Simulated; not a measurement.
# COSH4, PBE: a self-consistent calculation at fixed positions

Program: an electronic-structure code (development build), plane waves with its own PAW datasets. The system is an isolated atom, molecule or cluster in a periodic box.

## Input

Lengths are in Å, energies in eV and positions fractional. Keys for the starting density, mixing and convergence are left out.

```yaml
crystal:
  lattice:
    - [10.866351, 0.0, 0.0]
    - [0.0, 10.508738, 0.0]
    - [0.0, 0.0, 10.314001]
  atoms:
    - { symbol: C, position: [0.566673059, 0.464065677, 0.553665832] }
    - { symbol: O, position: [0.474262127, 0.554450815, 0.560132974] }
    - { symbol: S, position: [0.361437171, 0.51763999, 0.451139764] }
    - { symbol: H, position: [0.531498897, 0.373736904, 0.578097366] }
    - { symbol: H, position: [0.638562829, 0.488534773, 0.619206617] }
    - { symbol: H, position: [0.605359138, 0.462110706, 0.455550054] }
    - { symbol: H, position: [0.366264942, 0.626263096, 0.380793383] }
kpoints:
  mp_grid: { grid: [1, 1, 1], shift: [0.0, 0.0, 0.0] }
magnetization:
  spin_polarized: false
scf:
  occupations: { method: fermi_dirac }
  lower_state_search: "off"
hamiltonian:
  pseudopotentials: { kind: paw }
  xc: pbe
basis:
  ecutwfc: 420
```

## Result

- Free energy: -1782.6351 eV per cell, -254.6622 eV per atom (its zero depends on the PAW datasets)
- Energy extrapolated to zero smearing: -1782.6351 eV per cell
- Valence electrons: 20
- k-points at the start of the run: 1
- Spin: not polarised

Electrons near each atom are the smooth valence density's integral over a sphere (radii in Å: C 1.06, O 0.95, S 1.32, H 0.66). The spheres may overlap, only waves up to 11 Å⁻¹ are summed, and the values aren't ionic charges.

| Atom | Electrons |
|---|---|
| C 1 | 4.93 |
| O 2 | 5.89 |
| S 3 | 5.75 |
| H 4 | 0.94 |
| H 5 | 0.91 |
| H 6 | 0.88 |
| H 7 | 0.76 |

Long-wave Fourier components of the smooth valence density, as its integral over the cell times exp(-iG·r), in electrons:

| h k l | d, Å | Re | Im |
|---|---|---|---|
| 1 0 0 | 10.866 | -15.9 | -2.94 |
| 0 1 0 | 10.509 | -18.0 | 1.46 |
| 0 0 1 | 10.314 | -17.5 | 1.98 |
| 1 1 0 | 7.554 | 16.2 | 1.44 |
| 1 -1 0 | 7.554 | 12.4 | 3.67 |
| 1 0 1 | 7.481 | 11.8 | 0.19 |
| 1 0 -1 | 7.481 | 16.1 | 4.97 |
| 0 1 1 | 7.361 | 16.2 | -3.10 |
| 0 1 -1 | 7.361 | 15.5 | 0.63 |
| 1 1 1 | 6.094 | -12.4 | 0.78 |
| 1 1 -1 | 6.094 | -15.9 | -3.40 |
| 1 -1 1 | 6.094 | -9.01 | -0.94 |
| 1 -1 -1 | 6.094 | -13.0 | -5.52 |
| 2 0 0 | 5.433 | 7.46 | 2.58 |

This state isn't known to be the ground state.
